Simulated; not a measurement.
# HgAg2Pb4, a composed functional: a self-consistent calculation at fixed positions

Program: an electronic-structure code (development build), plane waves with its own PAW datasets. The cell is a known structure type with other elements put in, at an estimated volume, with no exact symmetry. It was generated, and needn't be a real material.

## Input

Lengths are in Å, energies in eV and positions fractional. Keys for the starting density, mixing and convergence are left out.

```yaml
crystal:
  lattice:
    - [5.93904898, -0.01625604, -0.05299875]
    - [-0.01625604, 5.85802607, 0.07680536]
    - [-0.05299875, 0.07680536, 5.94121203]
  atoms:
    - { symbol: Hg, position: [0.981006, 0.978101, 0.979238] }
    - { symbol: Ag, position: [0.947254, 0.489065, 0.524705] }
    - { symbol: Ag, position: [0.48463, 0.983733, 0.511457] }
    - { symbol: Pb, position: [0.248909, 0.293381, 0.234353] }
    - { symbol: Pb, position: [0.248435, 0.743228, 0.760521] }
    - { symbol: Pb, position: [0.751713, 0.759011, 0.217693] }
    - { symbol: Pb, position: [0.730887, 0.258096, 0.754322] }
kpoints:
  mp_grid: { grid: [3, 3, 3], shift: [0.5, 0.5, 0.5] }
magnetization:
  spin_polarized: false
scf:
  occupations: { method: fermi_dirac }
  lower_state_search: "off"
hamiltonian:
  pseudopotentials: { kind: paw }
  xc:
    exchange: { pbe: { weight: 1.0, kappa: 1.175, mu: 0.1114 } }
    correlation: lda
basis:
  ecutwfc: 420
```

## Result

- Free energy: -76102.0339 eV per cell, -10871.7191 eV per atom (its zero depends on the PAW datasets)
- Energy extrapolated to zero smearing: -76101.9662 eV per cell
- Valence electrons: 114
- k-points at the start of the run: 14
- Spin: not polarised

Electrons near each atom are the smooth valence density's integral over a sphere (radii in Å: Hg 1.40, Ag 1.40, Pb 1.40). The spheres may overlap, only waves up to 11 Å⁻¹ are summed, and the values aren't ionic charges.

| Atom | Electrons |
|---|---|
| Hg 1 | 19.12 |
| Ag 2 | 18.44 |
| Ag 3 | 18.31 |
| Pb 4 | 12.01 |
| Pb 5 | 12.24 |
| Pb 6 | 12.29 |
| Pb 7 | 12.35 |

Long-wave Fourier components of the smooth valence density, as its integral over the cell times exp(-iG·r), in electrons:

| h k l | d, Å | Re | Im |
|---|---|---|---|
| 0 0 1 | 5.939 | -11.7 | 6.40 |
| 1 0 0 | 5.938 | 15.4 | 5.87 |
| 0 1 0 | 5.856 | 13.7 | 3.38 |
| 1 0 -1 | 4.237 | 17.2 | -2.86 |
| 0 1 1 | 4.225 | 15.0 | 4.95 |
| 1 -1 0 | 4.181 | -14.7 | -2.33 |
| 1 0 1 | 4.162 | 15.1 | 0.90 |
| 1 1 0 | 4.159 | -13.6 | -0.59 |
| 0 1 -1 | 4.117 | 14.8 | 1.12 |
| 1 -1 -1 | 3.470 | 38.1 | 38.2 |
| 1 1 1 | 3.416 | 39.7 | 43.8 |
| 1 1 -1 | 3.397 | 35.0 | -19.9 |
| 1 -1 1 | 3.370 | 46.2 | -30.4 |
| 0 0 2 | 2.970 | 7.52 | -5.44 |

This state isn't known to be the ground state.
